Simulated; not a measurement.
# O6Dy2H6, PBE: a self-consistent calculation at fixed positions

Program: an electronic-structure code (development build), plane waves with its own PAW datasets. The cell is a known structure type with other elements put in, then strained and with its atoms displaced. It was generated, and needn't be a real material.

## Input

Lengths are in Å, energies in eV and positions fractional. Keys for the starting density, mixing and convergence are left out.

```yaml
crystal:
  lattice:
    - [6.258182, -0.007611, -0.019432]
    - [-3.135683, 5.447498, 0.019159]
    - [-0.01109, 0.006223, 3.587903]
  atoms:
    - { symbol: O, position: [0.396707, 0.314328, 0.255868] }
    - { symbol: O, position: [0.079534, 0.39269, 0.746913] }
    - { symbol: O, position: [0.687239, 0.08429, 0.247713] }
    - { symbol: O, position: [0.606851, 0.690277, 0.756304] }
    - { symbol: O, position: [0.919969, 0.604987, 0.24941] }
    - { symbol: O, position: [0.31402, 0.916171, 0.749804] }
    - { symbol: Dy, position: [0.332155, 0.666643, 0.251187] }
    - { symbol: Dy, position: [0.667766, 0.335564, 0.748255] }
    - { symbol: H, position: [0.275482, 0.144329, 0.250105] }
    - { symbol: H, position: [0.132013, 0.277763, 0.747796] }
    - { symbol: H, position: [0.857904, 0.132236, 0.246487] }
    - { symbol: H, position: [0.728385, 0.857912, 0.74832] }
    - { symbol: H, position: [0.869342, 0.724734, 0.252635] }
    - { symbol: H, position: [0.143573, 0.870103, 0.748459] }
kpoints:
  mp_grid: { grid: [4, 4, 5], shift: [0.5, 0.5, 0.5] }
magnetization:
  spin_polarized: false
scf:
  occupations: { method: fermi_dirac }
  lower_state_search: "off"
hamiltonian:
  pseudopotentials: { kind: paw }
  xc: pbe
basis:
  ecutwfc: 420
```

## Result

- Free energy: -24712.8777 eV per cell, -1765.2055 eV per atom (its zero depends on the PAW datasets)
- Energy extrapolated to zero smearing: -24712.0923 eV per cell
- Valence electrons: 82
- k-points at the start of the run: 40
- Spin: not polarised

Electrons near each atom are the smooth valence density's integral over a sphere (radii in Å: O 0.95, Dy 1.40, H 0.66). The spheres may overlap, only waves up to 11 Å⁻¹ are summed, and the values aren't ionic charges.

| Atom | Electrons |
|---|---|
| O 1 | 5.87 |
| O 2 | 5.89 |
| O 3 | 5.86 |
| O 4 | 5.87 |
| O 5 | 5.87 |
| O 6 | 5.86 |
| Dy 7 | 17.79 |
| Dy 8 | 17.79 |
| H 9 | 1.10 |
| H 10 | 1.16 |
| H 11 | 1.10 |
| H 12 | 1.13 |
| H 13 | 1.11 |
| H 14 | 1.10 |

Long-wave Fourier components of the smooth valence density, as its integral over the cell times exp(-iG·r), in electrons:

| h k l | d, Å | Re | Im |
|---|---|---|---|
| 0 1 0 | 5.444 | -18.7 | 0.09 |
| 1 -1 0 | 5.431 | -18.8 | -0.04 |
| 1 0 0 | 5.420 | -18.3 | 0.13 |
| 0 0 1 | 3.588 | -0.28 | 0.00 |
| 1 -2 0 | 3.143 | 14.6 | 0.41 |
| 1 1 0 | 3.136 | 14.6 | -0.18 |
| 2 -1 0 | 3.129 | 14.5 | 0.30 |
| 1 -1 -1 | 3.003 | -13.8 | -0.01 |
| 0 1 1 | 3.001 | 14.0 | 0.40 |
| 1 0 -1 | 2.997 | 14.2 | 0.27 |
| 0 1 -1 | 2.991 | -13.6 | 0.36 |
| 1 0 1 | 2.987 | -14.1 | 0.34 |
| 1 -1 1 | 2.984 | 13.9 | 0.35 |
| 0 2 0 | 2.722 | -12.7 | 0.37 |

This state isn't known to be the ground state.
